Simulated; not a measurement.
# I2CuAg, PBE: a self-consistent calculation at fixed positions

Program: an electronic-structure code (development build), plane waves with its own PAW datasets. The cell is a known structure type with other elements put in, at an estimated volume. It was generated, and needn't be a real material.

## Input

Lengths are in Å, energies in eV and positions fractional. Keys for the starting density, mixing and convergence are left out.

```yaml
crystal:
  lattice:
    - [3.372519, 0.0, 0.0]
    - [0.0, 4.377789, 0.0]
    - [0.0, 0.0, 7.431432]
  atoms:
    - { symbol: I, position: [0.5, 0.5, 0.779] }
    - { symbol: Cu, position: [0.5, 0.0, 0.539] }
    - { symbol: Ag, position: [0.0, 0.5, 0.462] }
    - { symbol: I, position: [0.0, 0.0, 0.22] }
kpoints:
  mp_grid: { grid: [5, 4, 3], shift: [0.5, 0.0, 0.5] }
magnetization:
  spin_polarized: false
scf:
  occupations: { method: fermi_dirac, width: 0.0843 }
  lower_state_search: "off"
hamiltonian:
  pseudopotentials: { kind: paw }
  xc: pbe
basis:
  ecutwfc: 420
```

## Result

- Free energy: -29241.1233 eV per cell, -7310.2808 eV per atom (its zero depends on the PAW datasets)
- Energy extrapolated to zero smearing: -29241.1225 eV per cell
- Valence electrons: 72
- k-points at the start of the run: 18
- Spin: not polarised

Electrons near each atom are the smooth valence density's integral over a sphere (radii in Å: I 1.40, Cu 1.40, Ag 1.40). The spheres may overlap, only waves up to 11 Å⁻¹ are summed, and the values aren't ionic charges.

| Atom | Electrons |
|---|---|
| I 1 | 15.09 |
| Cu 2 | 18.26 |
| Ag 3 | 18.05 |
| I 4 | 15.08 |

Long-wave Fourier components of the smooth valence density, as its integral over the cell times exp(-iG·r), in electrons:

| h k l | d, Å | Re | Im |
|---|---|---|---|
| 0 0 1 | 7.431 | -28.9 | 0.23 |
| 0 1 0 | 4.378 | 1.11 | 0.00 |
| 0 1 1 | 3.772 | -1.26 | -16.3 |
| 0 1 -1 | 3.772 | -1.26 | 16.3 |
| 0 0 2 | 3.716 | 4.48 | -0.97 |
| 1 0 0 | 3.373 | -1.64 | 0.00 |
| 1 0 1 | 3.071 | 1.87 | -26.8 |
| 1 0 -1 | 3.071 | 1.87 | 26.8 |
| 0 1 2 | 2.833 | 1.81 | -19.1 |
| 0 1 -2 | 2.833 | 1.81 | 19.1 |
| 1 1 0 | 2.672 | -7.23 | 0.00 |
| 1 -1 0 | 2.672 | -7.23 | 0.00 |
| 1 1 1 | 2.514 | 26.6 | -0.64 |
| 1 1 -1 | 2.514 | 26.6 | 0.64 |

This state isn't known to be the ground state.
